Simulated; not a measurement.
# SrGa4, r2SCAN: a self-consistent calculation at fixed positions

Program: an electronic-structure code (development build), plane waves with its own PAW datasets. The cell matches entry 1522272 of the Crystallography Open Database, at 0.991 times its volume per atom.

## Input

Lengths are in Å, energies in eV and positions fractional. Keys for the starting density, mixing and convergence are left out.

```yaml
crystal:
  lattice:
    - [-2.21315437, 2.21315437, 5.35842556]
    - [2.21315437, -2.21315437, 5.35842556]
    - [2.21315437, 2.21315437, -5.35842556]
  atoms:
    - { symbol: Sr, position: [0.0, 0.0, 0.0] }
    - { symbol: Ga, position: [0.38, 0.38, 0.0] }
    - { symbol: Ga, position: [0.62, 0.62, 0.0] }
    - { symbol: Ga, position: [0.75, 0.25, 0.5] }
    - { symbol: Ga, position: [0.25, 0.75, 0.5] }
kpoints:
  mp_grid: { grid: [5, 5, 6], shift: [0.0, 0.0, 0.5] }
magnetization:
  spin_polarized: false
scf:
  occupations: { method: fermi_dirac, width: 0.0297 }
  lower_state_search: "off"
hamiltonian:
  pseudopotentials: { kind: paw }
  xc: r2scan
basis:
  ecutwfc: 500
```

## Result

- Free energy: -18718.5818 eV per cell, -3743.7164 eV per atom (its zero depends on the PAW datasets)
- Energy extrapolated to zero smearing: -18718.5799 eV per cell
- Valence electrons: 62
- k-points at the start of the run: 45
- Spin: not polarised

Electrons near each atom are the smooth valence density's integral over a sphere (radii in Å: Sr 1.40, Ga 1.40). The spheres may overlap, only waves up to 11 Å⁻¹ are summed, and the values aren't ionic charges.

| Atom | Electrons |
|---|---|
| Sr 1 | 8.01 |
| Ga 2 | 12.18 |
| Ga 3 | 12.18 |
| Ga 4 | 12.11 |
| Ga 5 | 12.11 |

Long-wave Fourier components of the smooth valence density, as its integral over the cell times exp(-iG·r), in electrons:

| h k l | d, Å | Re | Im |
|---|---|---|---|
| 1 1 -1 | 5.358 | -13.9 | 0.00 |
| 0 1 0 | 4.091 | -9.16 | 0.00 |
| 0 1 -1 | 4.091 | -9.16 | 0.00 |
| 1 0 0 | 4.091 | -9.16 | 0.00 |
| 1 0 -1 | 4.091 | -9.16 | 0.00 |
| 0 0 1 | 3.130 | 4.74 | 0.00 |
| 1 -1 0 | 3.130 | 4.72 | 0.00 |
| 1 2 -2 | 2.780 | 15.3 | 0.00 |
| 1 2 -1 | 2.780 | 15.3 | 0.00 |
| 2 1 -1 | 2.780 | 15.3 | 0.00 |
| 2 1 -2 | 2.780 | 15.3 | 0.00 |
| 0 2 -1 | 2.703 | 22.2 | 0.00 |
| 1 1 0 | 2.703 | 22.2 | 0.00 |
| 1 1 -2 | 2.703 | 22.2 | 0.00 |

This state isn't known to be the ground state.
